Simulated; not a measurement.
# Si2Ru2Er, r2SCAN: a self-consistent calculation at fixed positions

Program: an electronic-structure code (development build), plane waves with its own PAW datasets. The cell is strained, with displaced atoms. It was generated, and needn't be a real material.

## Input

Lengths are in Å, energies in eV and positions fractional. Keys for the starting density, mixing and convergence are left out.

```yaml
crystal:
  lattice:
    - [0.041107, 3.927314, 0.040284]
    - [3.968661, 0.041107, 0.084867]
    - [1.901456, 1.935117, -4.943666]
  atoms:
    - { symbol: Si, position: [0.461105, 0.433827, 0.203586] }
    - { symbol: Si, position: [0.595277, 0.60927, 0.68747] }
    - { symbol: Ru, position: [0.765353, 0.230866, 0.507535], spin: 2.0 }
    - { symbol: Ru, position: [0.305151, 0.814396, 0.431671], spin: 2.0 }
    - { symbol: Er, position: [0.063507, 0.974696, 0.979243], spin: 3.0 }
kpoints:
  mp_grid: { grid: [5, 5, 4], shift: [0.5, 0.0, 0.5] }
magnetization:
  spin_polarized: true
scf:
  occupations: { method: fermi_dirac }
hamiltonian:
  pseudopotentials: { kind: paw }
  xc: r2scan
basis:
  ecutwfc: 500
```

## Result

- Free energy: -25161.4398 eV per cell, -5032.2880 eV per atom (its zero depends on the PAW datasets)
- Energy extrapolated to zero smearing: -25161.3878 eV per cell
- Valence electrons: 62
- k-points at the start of the run: 50
- Spin: collinear
- Total spin moment of the cell: about 3.0 μB

Electrons near each atom are the smooth valence density's integral over a sphere (radii in Å: Si 1.40, Ru 1.40, Er 1.40). The spheres may overlap, only waves up to 11 Å⁻¹ are summed, and the values aren't ionic charges. The spin moments are the program's own, from other spheres that don't overlap.

| Atom | Electrons | Spin moment, μB |
|---|---|---|
| Si 1 | 4.09 | 0.00 |
| Si 2 | 4.80 | 0.00 |
| Ru 3 | 15.77 | 0.01 |
| Ru 4 | 15.82 | 0.01 |
| Er 5 | 19.91 | 2.95 |

Long-wave Fourier components of the smooth valence density, as its integral over the cell times exp(-iG·r), in electrons:

| h k l | d, Å | Re | Im |
|---|---|---|---|
| 0 0 1 | 5.002 | -7.37 | -2.58 |
| 0 1 0 | 3.740 | 19.0 | 2.18 |
| 1 0 0 | 3.679 | 8.89 | -5.11 |
| 0 1 1 | 3.635 | 13.4 | 4.26 |
| 1 0 1 | 3.631 | 11.8 | -4.43 |
| 1 1 1 | 2.819 | -2.72 | 1.70 |
| 1 -1 0 | 2.762 | -4.56 | -5.85 |
| 0 1 -1 | 2.606 | 6.07 | 2.66 |
| 1 0 -1 | 2.566 | 17.0 | -9.14 |
| 1 0 2 | 2.518 | 18.9 | -0.30 |
| 1 1 0 | 2.503 | 26.6 | -8.45 |
| 0 1 2 | 2.501 | 8.99 | 4.86 |
| 0 0 2 | 2.501 | 24.3 | 7.72 |
| 1 -1 1 | 2.434 | 25.2 | -3.52 |

This state isn't known to be the ground state. An open f shell has many self-consistent states, and a run often ends in a higher one.
